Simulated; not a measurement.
# Bi2AlGe2, a composed functional: a self-consistent calculation at fixed positions

Program: an electronic-structure code (development build), plane waves with its own PAW datasets. The cell is a known structure type with other elements put in, at an estimated volume. It was generated, and needn't be a real material.

## Input

Lengths are in Å, energies in eV and positions fractional. Keys for the starting density, mixing and convergence are left out.

```yaml
crystal:
  lattice:
    - [3.856731, 0.0, 0.0]
    - [1.928366, -7.255284, 0.0]
    - [0.0, 0.0, -3.896384]
  atoms:
    - { symbol: Bi, position: [0.14686, 0.70628, 0.0] }
    - { symbol: Bi, position: [0.85314, 0.29372, 0.0] }
    - { symbol: Al, position: [0.5, 0.0, 0.5] }
    - { symbol: Ge, position: [0.29401, 0.41198, 0.5] }
    - { symbol: Ge, position: [0.70599, 0.58802, 0.5] }
kpoints:
  mp_grid: { grid: [5, 3, 5], shift: [0.5, 0.0, 0.0] }
magnetization:
  spin_polarized: false
scf:
  occupations: { method: fermi_dirac, width: 0.0982 }
  lower_state_search: "off"
hamiltonian:
  pseudopotentials: { kind: paw }
  xc: { exchange: r2scan, correlation: pbe }
basis:
  ecutwfc: 500
```

## Result

- Free energy: -33958.5071 eV per cell, -6791.7014 eV per atom (its zero depends on the PAW datasets)
- Energy extrapolated to zero smearing: -33958.4579 eV per cell
- Valence electrons: 61
- k-points at the start of the run: 24
- Spin: not polarised

Electrons near each atom are the smooth valence density's integral over a sphere (radii in Å: Bi 1.40, Al 1.40, Ge 1.40). The spheres may overlap, only waves up to 11 Å⁻¹ are summed, and the values aren't ionic charges.

| Atom | Electrons |
|---|---|
| Bi 1 | 12.84 |
| Bi 2 | 12.84 |
| Al 3 | 1.66 |
| Ge 4 | 13.41 |
| Ge 5 | 13.41 |

Long-wave Fourier components of the smooth valence density, as its integral over the cell times exp(-iG·r), in electrons:

| h k l | d, Å | Re | Im |
|---|---|---|---|
| 0 1 0 | 7.255 | -26.9 | 0.00 |
| 0 0 1 | 3.896 | -3.17 | 0.00 |
| 1 0 0 | 3.727 | 4.77 | 0.00 |
| 1 1 0 | 3.727 | 4.78 | 0.00 |
| 0 2 0 | 3.628 | -5.63 | 0.00 |
| 0 1 1 | 3.433 | 12.1 | 0.00 |
| 0 1 -1 | 3.433 | 12.1 | 0.00 |
| 1 2 0 | 3.015 | -0.82 | 0.00 |
| 1 -1 0 | 3.015 | -0.81 | 0.00 |
| 1 0 1 | 2.693 | 13.6 | 0.00 |
| 1 0 -1 | 2.693 | 13.6 | 0.00 |
| 1 1 1 | 2.693 | 13.6 | 0.00 |
| 1 1 -1 | 2.693 | 13.6 | 0.00 |
| 0 2 1 | 2.655 | -19.9 | 0.00 |

This state isn't known to be the ground state.
